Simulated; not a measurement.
# Gd6Sb6Co4, revPBE: a self-consistent calculation at fixed positions

Program: an electronic-structure code (development build), plane waves with its own PAW datasets. The cell is a known structure type with other elements put in, then strained and with its atoms displaced. It was generated, and needn't be a real material.

## Input

Lengths are in Å, energies in eV and positions fractional. Keys for the starting density, mixing and convergence are left out.

```yaml
crystal:
  lattice:
    - [4.712261, -0.017954, 0.000951]
    - [2.377989, -5.606922, -0.039127]
    - [-0.003088, -0.10563, -15.004247]
  atoms:
    - { symbol: Gd, position: [0.100778, 0.763749, 0.755774] }
    - { symbol: Gd, position: [0.830709, 0.248956, 0.256508] }
    - { symbol: Sb, position: [0.932925, 0.282296, 0.741916] }
    - { symbol: Sb, position: [0.050888, 0.735321, 0.237355] }
    - { symbol: Sb, position: [0.108023, 0.759974, 0.962504] }
    - { symbol: Sb, position: [0.950515, 0.235772, 0.484709] }
    - { symbol: Sb, position: [0.935569, 0.241895, 0.033671] }
    - { symbol: Sb, position: [0.09112, 0.796969, 0.544008] }
    - { symbol: Gd, position: [0.384388, 0.21099, 0.897427] }
    - { symbol: Gd, position: [0.584057, 0.847362, 0.402934] }
    - { symbol: Gd, position: [0.637924, 0.829814, 0.118444] }
    - { symbol: Gd, position: [0.457246, 0.097159, 0.617209] }
    - { symbol: Co, position: [0.782924, 0.54494, 0.917392] }
    - { symbol: Co, position: [0.242533, 0.424173, 0.405133] }
    - { symbol: Co, position: [0.269905, 0.378467, 0.081283] }
    - { symbol: Co, position: [0.783073, 0.564351, 0.604697] }
kpoints:
  mp_grid: { grid: [4, 3, 2], shift: [0.0, 0.5, 0.0] }
magnetization:
  spin_polarized: false
scf:
  occupations: { method: fermi_dirac, width: 0.0544 }
  lower_state_search: "off"
hamiltonian:
  pseudopotentials: { kind: paw }
  xc: revpbe
basis:
  ecutwfc: 420
```

## Result

- Free energy: -115462.9221 eV per cell, -7216.4326 eV per atom (its zero depends on the PAW datasets)
- Energy extrapolated to zero smearing: -115462.4260 eV per cell
- Valence electrons: 266
- k-points at the start of the run: 14
- Spin: not polarised

Electrons near each atom are the smooth valence density's integral over a sphere (radii in Å: Gd 1.40, Sb 1.40, Co 1.39). The spheres may overlap, only waves up to 11 Å⁻¹ are summed, and the values aren't ionic charges.

| Atom | Electrons |
|---|---|
| Gd 1 | 15.86 |
| Gd 2 | 15.78 |
| Sb 3 | 13.27 |
| Sb 4 | 13.35 |
| Sb 5 | 13.24 |
| Sb 6 | 13.36 |
| Sb 7 | 13.50 |
| Sb 8 | 13.33 |
| Gd 9 | 15.91 |
| Gd 10 | 15.82 |
| Gd 11 | 16.00 |
| Gd 12 | 15.94 |
| Co 13 | 16.62 |
| Co 14 | 16.37 |
| Co 15 | 16.74 |
| Co 16 | 16.56 |

Long-wave Fourier components of the smooth valence density, as its integral over the cell times exp(-iG·r), in electrons:

| h k l | d, Å | Re | Im |
|---|---|---|---|
| 0 0 1 | 15.003 | 1.83 | 4.32 |
| 0 0 2 | 7.502 | 29.8 | -7.01 |
| 0 1 0 | 5.597 | -18.5 | -5.50 |
| 0 1 1 | 5.269 | -10.8 | -8.06 |
| 0 1 -1 | 5.220 | -11.0 | -4.97 |
| 0 0 3 | 5.001 | 6.68 | 4.90 |
| 0 1 2 | 4.517 | -3.72 | -16.6 |
| 0 1 -2 | 4.456 | -13.6 | 4.25 |
| 1 1 0 | 4.355 | -29.4 | 2.08 |
| 1 0 0 | 4.331 | 39.9 | 3.53 |
| 1 1 1 | 4.188 | 12.0 | 7.15 |
| 1 1 -1 | 4.177 | -13.1 | 6.58 |
| 1 0 -1 | 4.168 | -1.15 | -10.2 |
| 1 0 1 | 4.155 | 5.29 | 3.58 |

This state isn't known to be the ground state.
